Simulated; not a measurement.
# Ca11O12, LDA +U: a self-consistent calculation at fixed positions

Program: an electronic-structure code (development build), plane waves with its own PAW datasets. The cell is a crystal's, with a point defect. It was generated, and needn't be a real material.

## Input

Lengths are in Å, energies in eV and positions fractional. Keys for the starting density, mixing and convergence are left out.

```yaml
crystal:
  lattice:
    - [0.0, 4.81279904, 4.81279904]
    - [4.81279904, 0.0, 4.81279904]
    - [7.21919855, 7.21919855, 0.0]
  atoms:
    - { symbol: Ca, position: [0.990726573, 0.009273427, 0.339443112] }
    - { symbol: Ca, position: [0.0, 0.0, 0.666666667] }
    - { symbol: Ca, position: [0.009273427, 0.490835331, 0.993817715] }
    - { symbol: Ca, position: [0.999655845, 0.481335031, 0.345776646] }
    - { symbol: Ca, position: [0.0, 0.5, 0.666666667] }
    - { symbol: Ca, position: [0.500347783, 0.01887812, 0.987414586] }
    - { symbol: Ca, position: [0.490835331, 0.009273427, 0.339443112] }
    - { symbol: Ca, position: [0.5, 0.0, 0.666666667] }
    - { symbol: Ca, position: [0.509164669, 0.490835331, 0.993817715] }
    - { symbol: Ca, position: [0.500348094, 0.481226163, 0.345849225] }
    - { symbol: Ca, position: [0.5, 0.5, 0.666666667] }
    - { symbol: O, position: [0.25, 0.25, 0.166666667] }
    - { symbol: O, position: [0.25, 0.25, 0.5] }
    - { symbol: O, position: [0.251474645, 0.251474645, 0.832350237] }
    - { symbol: O, position: [0.251474645, 0.748525355, 0.167649763], spin: 1.0 }
    - { symbol: O, position: [0.25, 0.75, 0.5] }
    - { symbol: O, position: [0.251474645, 0.748525355, 0.832350237] }
    - { symbol: O, position: [0.748525355, 0.251474645, 0.167649763] }
    - { symbol: O, position: [0.75, 0.25, 0.5] }
    - { symbol: O, position: [0.748525355, 0.251474645, 0.832350237] }
    - { symbol: O, position: [0.748525355, 0.748525355, 0.167649763], spin: 1.0 }
    - { symbol: O, position: [0.75, 0.75, 0.5] }
    - { symbol: O, position: [0.75, 0.75, 0.833333333] }
kpoints:
  mp_grid: { grid: [3, 3, 2], shift: [0.0, 0.0, 0.5] }
magnetization:
  spin_polarized: true
scf:
  occupations: { method: fermi_dirac }
hamiltonian:
  pseudopotentials: { kind: paw }
  xc: lda
  hubbard:
    projectors: all-electron-ortho-atomic
    sites: [{ species: O, l: p, u_eff: 5.5 }]
basis:
  ecutwfc: 420
```

## Result

- Free energy: -26179.8820 eV per cell, -1138.2557 eV per atom (its zero depends on the PAW datasets)
- Energy extrapolated to zero smearing: -26179.8801 eV per cell
- Valence electrons: 182
- k-points at the start of the run: 9
- Spin: collinear
- Total spin moment of the cell: about 2.0 μB

Electrons near each atom are the smooth valence density's integral over a sphere (radii in Å: Ca 1.40, O 0.95). The spheres may overlap, only waves up to 11 Å⁻¹ are summed, and the values aren't ionic charges. The spin moments are the program's own, from other spheres that don't overlap.

| Atom | Electrons | Spin moment, μB |
|---|---|---|
| Ca 1 | 8.63 | 0.00 |
| Ca 2 | 8.62 | 0.00 |
| Ca 3 | 8.61 | 0.00 |
| Ca 4 | 8.63 | 0.00 |
| Ca 5 | 8.62 | 0.00 |
| Ca 6 | 8.62 | 0.00 |
| Ca 7 | 8.63 | 0.00 |
| Ca 8 | 8.62 | 0.00 |
| Ca 9 | 8.61 | 0.00 |
| Ca 10 | 8.64 | 0.02 |
| Ca 11 | 8.67 | 0.00 |
| O 12 | 5.70 | 0.00 |
| O 13 | 5.73 | 0.01 |
| O 14 | 5.68 | 0.01 |
| O 15 | 5.42 | 0.87 |
| O 16 | 5.70 | 0.01 |
| O 17 | 5.66 | 0.03 |
| O 18 | 5.65 | 0.03 |
| O 19 | 5.73 | 0.01 |
| O 20 | 5.68 | 0.01 |
| O 21 | 5.42 | 0.87 |
| O 22 | 5.70 | 0.00 |
| O 23 | 5.70 | 0.00 |

Long-wave Fourier components of the smooth valence density, as its integral over the cell times exp(-iG·r), in electrons:

| h k l | d, Å | Re | Im |
|---|---|---|---|
| 0 0 1 | 8.336 | -10.9 | 3.01 |
| 1 1 1 | 5.894 | -8.31 | 0.40 |
| 0 1 0 | 5.557 | -8.18 | -5.25 |
| 1 0 0 | 5.557 | -8.24 | 0.05 |
| 0 1 1 | 5.557 | -10.4 | -1.14 |
| 1 0 1 | 5.557 | -7.93 | -0.70 |
| 1 1 0 | 4.813 | -7.39 | 0.89 |
| 1 1 2 | 4.813 | -7.80 | -0.29 |
| 0 0 2 | 4.168 | -4.34 | 4.25 |
| 0 1 -1 | 4.044 | -4.26 | -0.20 |
| 1 0 -1 | 4.044 | -7.13 | 0.57 |
| 0 1 2 | 4.044 | -6.03 | -0.52 |
| 1 0 2 | 4.044 | -6.72 | -0.99 |
| 1 -1 0 | 3.403 | -6.22 | -0.75 |

This state isn't known to be the ground state.
